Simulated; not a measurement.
# Li15SmCa8, PBE: a self-consistent calculation at fixed positions

Program: an electronic-structure code (development build), plane waves with its own PAW datasets. The cell is a crystal's, with a point defect. It was generated, and needn't be a real material.

## Input

Lengths are in Å, energies in eV and positions fractional. Keys for the starting density, mixing and convergence are left out.

```yaml
crystal:
  lattice:
    - [-4.288101, 4.5599, 9.178019]
    - [4.467493, -4.402161, 9.188846]
    - [4.351853, 4.455087, 0.084283]
  atoms:
    - { symbol: Li, position: [0.302104, 0.307202, 0.253009] }
    - { symbol: Li, position: [0.33177, 0.812372, 0.736858] }
    - { symbol: Li, position: [0.804562, 0.344175, 0.704304] }
    - { symbol: Li, position: [0.807906, 0.821199, 0.268467] }
    - { symbol: Li, position: [0.055292, 0.317254, 0.983945] }
    - { symbol: Li, position: [0.051078, 0.820124, 0.51001] }
    - { symbol: Li, position: [0.547442, 0.317781, 0.533652] }
    - { symbol: Li, position: [0.570487, 0.816737, 0.024567] }
    - { symbol: Li, position: [0.317686, 0.322177, 0.698909] }
    - { symbol: Li, position: [0.327146, 0.808451, 0.219425] }
    - { symbol: Sm, position: [0.822568, 0.278577, 0.220535] }
    - { symbol: Li, position: [0.80431, 0.820345, 0.773273] }
    - { symbol: Li, position: [0.328289, 0.058593, 0.99247] }
    - { symbol: Li, position: [0.321112, 0.573843, 0.488451] }
    - { symbol: Li, position: [0.840236, 0.065883, 0.502212] }
    - { symbol: Li, position: [0.817144, 0.563968, 0.991004] }
    - { symbol: Ca, position: [0.968608, 0.004206, 0.99009] }
    - { symbol: Ca, position: [0.005705, 0.474106, 0.470951] }
    - { symbol: Ca, position: [0.504178, 0.987821, 0.514071] }
    - { symbol: Ca, position: [0.493937, 0.4855, 0.983054] }
    - { symbol: Ca, position: [0.126585, 0.129223, 0.468831] }
    - { symbol: Ca, position: [0.149759, 0.608794, 0.020785] }
    - { symbol: Ca, position: [0.591667, 0.1425, 0.98151] }
    - { symbol: Ca, position: [0.618996, 0.630863, 0.465811] }
kpoints:
  mp_grid: { grid: [2, 2, 3], shift: [0.5, 0.5, 0.0] }
magnetization:
  spin_polarized: false
scf:
  occupations: { method: methfessel_paxton, width: 0.0658 }
  lower_state_search: "off"
hamiltonian:
  pseudopotentials: { kind: paw }
  xc: pbe
basis:
  ecutwfc: 420
```

## Result

- Free energy: -25842.8087 eV per cell, -1076.7837 eV per atom (its zero depends on the PAW datasets)
- Energy extrapolated to zero smearing: -25842.8093 eV per cell
- Valence electrons: 141
- k-points at the start of the run: 6
- Spin: not polarised

Electrons near each atom are the smooth valence density's integral over a sphere (radii in Å: Li 1.40, Sm 1.40, Ca 1.40). The spheres may overlap, only waves up to 11 Å⁻¹ are summed, and the values aren't ionic charges.

| Atom | Electrons |
|---|---|
| Li 1 | 2.49 |
| Li 2 | 2.44 |
| Li 3 | 2.55 |
| Li 4 | 2.44 |
| Li 5 | 2.50 |
| Li 6 | 2.42 |
| Li 7 | 2.50 |
| Li 8 | 2.48 |
| Li 9 | 2.49 |
| Li 10 | 2.45 |
| Sm 11 | 13.72 |
| Li 12 | 2.44 |
| Li 13 | 2.45 |
| Li 14 | 2.47 |
| Li 15 | 2.54 |
| Li 16 | 2.46 |
| Ca 17 | 8.35 |
| Ca 18 | 8.32 |
| Ca 19 | 8.31 |
| Ca 20 | 8.33 |
| Ca 21 | 8.32 |
| Ca 22 | 8.30 |
| Ca 23 | 8.33 |
| Ca 24 | 8.31 |

Long-wave Fourier components of the smooth valence density, as the integral over the cell of the density times exp(-iG·r), in electrons:

| h k l | d, Å | Re | Im |
|---|---|---|---|
| 0 1 0 | 10.358 | -3.04 | -15.0 |
| 1 0 0 | 10.337 | 2.10 | 9.95 |
| 1 1 0 | 9.181 | 8.47 | -6.50 |
| 1 -1 0 | 6.263 | -9.12 | 8.62 |
| 0 0 1 | 6.225 | 1.58 | -13.1 |
| 1 2 0 | 5.504 | -7.27 | -6.76 |
| 2 1 0 | 5.495 | 12.1 | 3.91 |
| 1 0 1 | 5.415 | 6.22 | -6.40 |
| 0 1 -1 | 5.346 | 7.27 | -5.97 |
| 0 1 1 | 5.325 | -9.21 | 1.57 |
| 1 0 -1 | 5.253 | -8.30 | 10.4 |
| 1 1 1 | 5.217 | 9.16 | 13.8 |
| 0 2 0 | 5.179 | 7.03 | -8.60 |
| 2 0 0 | 5.168 | 14.2 | -3.71 |

This state isn't known to be the ground state. Spin polarisation was switched off, and a magnetic state may lie much lower.
